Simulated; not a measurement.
# HgSe, PBE: a self-consistent calculation at fixed positions

Program: an electronic-structure code (development build), plane waves with its own PAW datasets. The cell is a known structure type with other elements put in, then strained and with its atoms displaced. It was generated, and needn't be a real material.

## Input

Lengths are in Å, energies in eV and positions fractional. Keys for the starting density, mixing and convergence are left out.

```yaml
crystal:
  lattice:
    - [0.00132, 3.11657, 3.111411]
    - [3.119867, -0.003222, 3.115953]
    - [3.117698, 3.118942, -0.001052]
  atoms:
    - { symbol: Hg, position: [0.992738, 0.993325, 0.007679] }
    - { symbol: Se, position: [0.271752, 0.28531, 0.230944] }
kpoints:
  mp_grid: { grid: [5, 5, 5], shift: [0.0, 0.0, 0.5] }
magnetization:
  spin_polarized: false
scf:
  occupations: { method: gaussian, width: 0.0845 }
  lower_state_search: "off"
hamiltonian:
  pseudopotentials: { kind: paw }
  xc: pbe
basis:
  ecutwfc: 420
```

## Result

- Free energy: -19282.8899 eV per cell, -9641.4449 eV per atom (its zero depends on the PAW datasets)
- Energy extrapolated to zero smearing: -19282.8899 eV per cell
- Valence electrons: 36
- k-points at the start of the run: 63
- Spin: not polarised

Electrons near each atom are the smooth valence density's integral over a sphere (radii in Å: Hg 1.40, Se 1.40). The spheres may overlap, only waves up to 11 Å⁻¹ are summed, and the values aren't ionic charges.

| Atom | Electrons |
|---|---|
| Hg 1 | 18.56 |
| Se 2 | 14.99 |

Long-wave Fourier components of the smooth valence density, as its integral over the cell times exp(-iG·r), in electrons:

| h k l | d, Å | Re | Im |
|---|---|---|---|
| 0 1 0 | 3.603 | 11.5 | -11.2 |
| 0 0 1 | 3.600 | 15.6 | -12.7 |
| 1 1 1 | 3.598 | 17.0 | 12.3 |
| 1 0 0 | 3.596 | 12.5 | -11.3 |
| 1 0 1 | 3.119 | 1.75 | 0.15 |
| 0 1 1 | 3.118 | 1.81 | 1.06 |
| 1 1 0 | 3.114 | 2.39 | 5.04 |
| 0 1 -1 | 2.206 | 17.0 | -2.02 |
| 1 -1 0 | 2.206 | 17.5 | 0.75 |
| 1 1 2 | 2.205 | 17.4 | -1.08 |
| 1 2 1 | 2.205 | 16.6 | -3.02 |
| 1 0 -1 | 2.202 | 17.2 | -1.29 |
| 2 1 1 | 2.202 | 16.8 | -2.32 |
| 1 -1 1 | 1.882 | 8.49 | -7.47 |

This state isn't known to be the ground state.
